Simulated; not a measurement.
# HfGe5GaFe6, revPBE: a self-consistent calculation at fixed positions

Program: an electronic-structure code (development build), plane waves with its own PAW datasets. The cell is a crystal's, with a point defect. It was generated, and needn't be a real material.

## Input

Lengths are in Å, energies in eV and positions fractional. Keys for the starting density, mixing and convergence are left out.

```yaml
crystal:
  lattice:
    - [2.546517, 4.320681, -0.039192]
    - [-2.784589, 4.458132, -0.037924]
    - [-0.002031, -0.071347, 8.327328]
  atoms:
    - { symbol: Hf, position: [0.027126, 0.003912, 0.985499] }
    - { symbol: Ge, position: [0.361154, 0.334699, 0.50629] }
    - { symbol: Ge, position: [0.687288, 0.649475, 0.463644] }
    - { symbol: Ge, position: [0.364974, 0.290032, 0.005302] }
    - { symbol: Ge, position: [0.68248, 0.682579, 0.009862] }
    - { symbol: Ge, position: [0.982386, 0.987739, 0.350187] }
    - { symbol: Ga, position: [0.990805, 0.003346, 0.647638] }
    - { symbol: Fe, position: [0.501927, 0.488096, 0.231175] }
    - { symbol: Fe, position: [0.489239, 0.990015, 0.258617] }
    - { symbol: Fe, position: [0.990088, 0.482126, 0.25589] }
    - { symbol: Fe, position: [0.027415, 0.464475, 0.745959] }
    - { symbol: Fe, position: [0.495484, 0.99384, 0.765363] }
    - { symbol: Fe, position: [0.555621, 0.494847, 0.744264] }
kpoints:
  mp_grid: { grid: [4, 4, 2], shift: [0.0, 0.0, 0.0] }
magnetization:
  spin_polarized: false
scf:
  occupations: { method: cold, width: 0.023 }
  lower_state_search: "off"
hamiltonian:
  pseudopotentials: { kind: paw }
  xc: revpbe
basis:
  ecutwfc: 420
```

## Result

- Free energy: -67915.1104 eV per cell, -5224.2393 eV per atom (its zero depends on the PAW datasets)
- Energy extrapolated to zero smearing: -67915.1102 eV per cell
- Valence electrons: 205
- k-points at the start of the run: 20
- Spin: not polarised

Electrons near each atom are the smooth valence density's integral over a sphere (radii in Å: Hf 1.40, Ge 1.40, Ga 1.40, Fe 1.40). The spheres may overlap, only waves up to 11 Å⁻¹ are summed, and the values aren't ionic charges.

| Atom | Electrons |
|---|---|
| Hf 1 | 23.79 |
| Ge 2 | 12.97 |
| Ge 3 | 13.21 |
| Ge 4 | 13.25 |
| Ge 5 | 13.20 |
| Ge 6 | 12.96 |
| Ga 7 | 12.14 |
| Fe 8 | 15.93 |
| Fe 9 | 15.96 |
| Fe 10 | 16.01 |
| Fe 11 | 15.78 |
| Fe 12 | 15.81 |
| Fe 13 | 15.81 |

Long-wave Fourier components of the smooth valence density, as its integral over the cell times exp(-iG·r), in electrons:

| h k l | d, Å | Re | Im |
|---|---|---|---|
| 0 0 1 | 8.326 | 10.4 | -2.30 |
| 0 1 0 | 4.662 | -3.58 | -5.85 |
| 1 0 0 | 4.449 | -7.72 | 4.01 |
| 1 1 0 | 4.384 | -8.63 | -8.79 |
| 0 0 2 | 4.163 | -21.5 | 6.54 |
| 0 1 -1 | 4.082 | 7.66 | -3.70 |
| 0 1 1 | 4.054 | 17.3 | 2.32 |
| 1 0 -1 | 3.940 | 1.89 | -7.28 |
| 1 0 1 | 3.908 | 5.98 | -1.32 |
| 1 1 -1 | 3.908 | 2.73 | -7.64 |
| 1 1 1 | 3.852 | 5.48 | -2.91 |
| 0 1 -2 | 3.118 | 23.1 | -7.69 |
| 0 1 2 | 3.093 | 13.0 | 10.4 |
| 1 0 -2 | 3.055 | 17.1 | -6.69 |

This state isn't known to be the ground state.
